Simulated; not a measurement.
# Th2TeN2, PBE: a self-consistent calculation at fixed positions

Program: an electronic-structure code (development build), plane waves with its own PAW datasets. The cell is strained, with displaced atoms. It was generated, and needn't be a real material.

## Input

Lengths are in Å, energies in eV and positions fractional. Keys for the starting density, mixing and convergence are left out.

```yaml
crystal:
  lattice:
    - [0.00133, 4.084604, 0.013677]
    - [4.105563, 0.00133, 0.018139]
    - [2.024616, 2.021228, -6.447495]
  atoms:
    - { symbol: Th, position: [0.359501, 0.346327, 0.302707] }
    - { symbol: Th, position: [0.639286, 0.674998, 0.688] }
    - { symbol: Te, position: [0.021779, 0.986304, 0.992701] }
    - { symbol: "N", position: [0.238479, 0.753307, 0.504378] }
    - { symbol: "N", position: [0.769737, 0.244409, 0.49566] }
kpoints:
  mp_grid: { grid: [5, 5, 3], shift: [0.0, 0.5, 0.5] }
magnetization:
  spin_polarized: false
scf:
  occupations: { method: fermi_dirac }
  lower_state_search: "off"
hamiltonian:
  pseudopotentials: { kind: paw }
  xc: pbe
basis:
  ecutwfc: 420
```

## Result

- Free energy: -34223.8686 eV per cell, -6844.7737 eV per atom (its zero depends on the PAW datasets)
- Energy extrapolated to zero smearing: -34223.8685 eV per cell
- Valence electrons: 50
- k-points at the start of the run: 38
- Spin: not polarised

Electrons near each atom are the smooth valence density's integral over a sphere (radii in Å: Th 1.40, Te 1.40, N 1.02). The spheres may overlap, only waves up to 11 Å⁻¹ are summed, and the values aren't ionic charges.

| Atom | Electrons |
|---|---|
| Th 1 | 8.62 |
| Th 2 | 8.67 |
| Te 3 | 14.22 |
| N 4 | 4.92 |
| N 5 | 4.92 |

Long-wave Fourier components of the smooth valence density, as its integral over the cell times exp(-iG·r), in electrons:

| h k l | d, Å | Re | Im |
|---|---|---|---|
| 0 0 1 | 6.463 | -1.95 | 0.47 |
| 0 1 0 | 3.923 | 5.70 | 1.43 |
| 0 1 1 | 3.903 | 3.62 | 1.79 |
| 1 0 0 | 3.902 | 4.71 | -1.62 |
| 1 0 1 | 3.887 | 5.08 | -1.25 |
| 0 0 2 | 3.232 | 10.8 | 0.52 |
| 0 1 -1 | 2.986 | 16.9 | -0.34 |
| 1 0 -1 | 2.974 | 15.6 | -1.85 |
| 0 1 2 | 2.959 | 17.0 | 1.59 |
| 1 0 2 | 2.954 | 17.0 | 0.02 |
| 1 1 1 | 2.896 | 9.42 | -0.16 |
| 1 -1 0 | 2.895 | 9.14 | -1.27 |
| 1 1 0 | 2.654 | 12.6 | -0.42 |
| 1 -1 1 | 2.643 | 11.5 | -1.96 |

This state isn't known to be the ground state.
